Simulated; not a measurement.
# ZnGe, PBE: a self-consistent calculation at fixed positions

Program: an electronic-structure code (development build), plane waves with its own PAW datasets. The cell is a known structure type with other elements put in, then strained and with its atoms displaced. It was generated, and needn't be a real material.

## Input

Lengths are in Å, energies in eV and positions fractional. Keys for the starting density, mixing and convergence are left out.

```yaml
crystal:
  lattice:
    - [0.017686, 2.699837, 2.783009]
    - [2.596412, 0.130718, 2.669977]
    - [2.665556, 2.655949, 0.061573]
  atoms:
    - { symbol: Zn, position: [0.996296, 0.010659, 0.984053] }
    - { symbol: Ge, position: [0.244295, 0.261812, 0.228084] }
kpoints:
  mp_grid: { grid: [6, 6, 6], shift: [0.0, 0.5, 0.0] }
magnetization:
  spin_polarized: false
scf:
  occupations: { method: fermi_dirac }
  lower_state_search: "off"
hamiltonian:
  pseudopotentials: { kind: paw }
  xc: pbe
basis:
  ecutwfc: 420
```

## Result

- Free energy: -7612.5747 eV per cell, -3806.2874 eV per atom (its zero depends on the PAW datasets)
- Energy extrapolated to zero smearing: -7612.5578 eV per cell
- Valence electrons: 26
- k-points at the start of the run: 108
- Spin: not polarised

Electrons near each atom are the smooth valence density's integral over a sphere (radii in Å: Zn 1.40, Ge 1.40). The spheres may overlap, only waves up to 11 Å⁻¹ are summed, and the values aren't ionic charges.

| Atom | Electrons |
|---|---|
| Zn 1 | 11.83 |
| Ge 2 | 13.26 |

Long-wave Fourier components of the smooth valence density, as its integral over the cell times exp(-iG·r), in electrons:

| h k l | d, Å | Re | Im |
|---|---|---|---|
| 1 1 1 | 3.131 | 7.61 | 10.3 |
| 1 0 0 | 3.101 | 8.91 | -9.62 |
| 0 0 1 | 3.037 | 9.76 | -8.78 |
| 0 1 0 | 2.931 | 7.55 | -10.0 |
| 1 1 0 | 2.691 | -1.16 | 0.01 |
| 0 1 1 | 2.621 | -1.13 | -0.29 |
| 1 0 1 | 2.607 | -1.06 | -0.59 |
| 2 1 1 | 1.938 | 13.2 | 1.45 |
| 1 0 -1 | 1.897 | 13.0 | -1.18 |
| 1 1 2 | 1.881 | 12.7 | 2.57 |
| 1 2 1 | 1.858 | 12.8 | 0.12 |
| 1 -1 0 | 1.817 | 12.5 | 1.26 |
| 0 1 -1 | 1.813 | 12.3 | -2.38 |
| 2 1 0 | 1.649 | 5.28 | 6.02 |

This state isn't known to be the ground state.
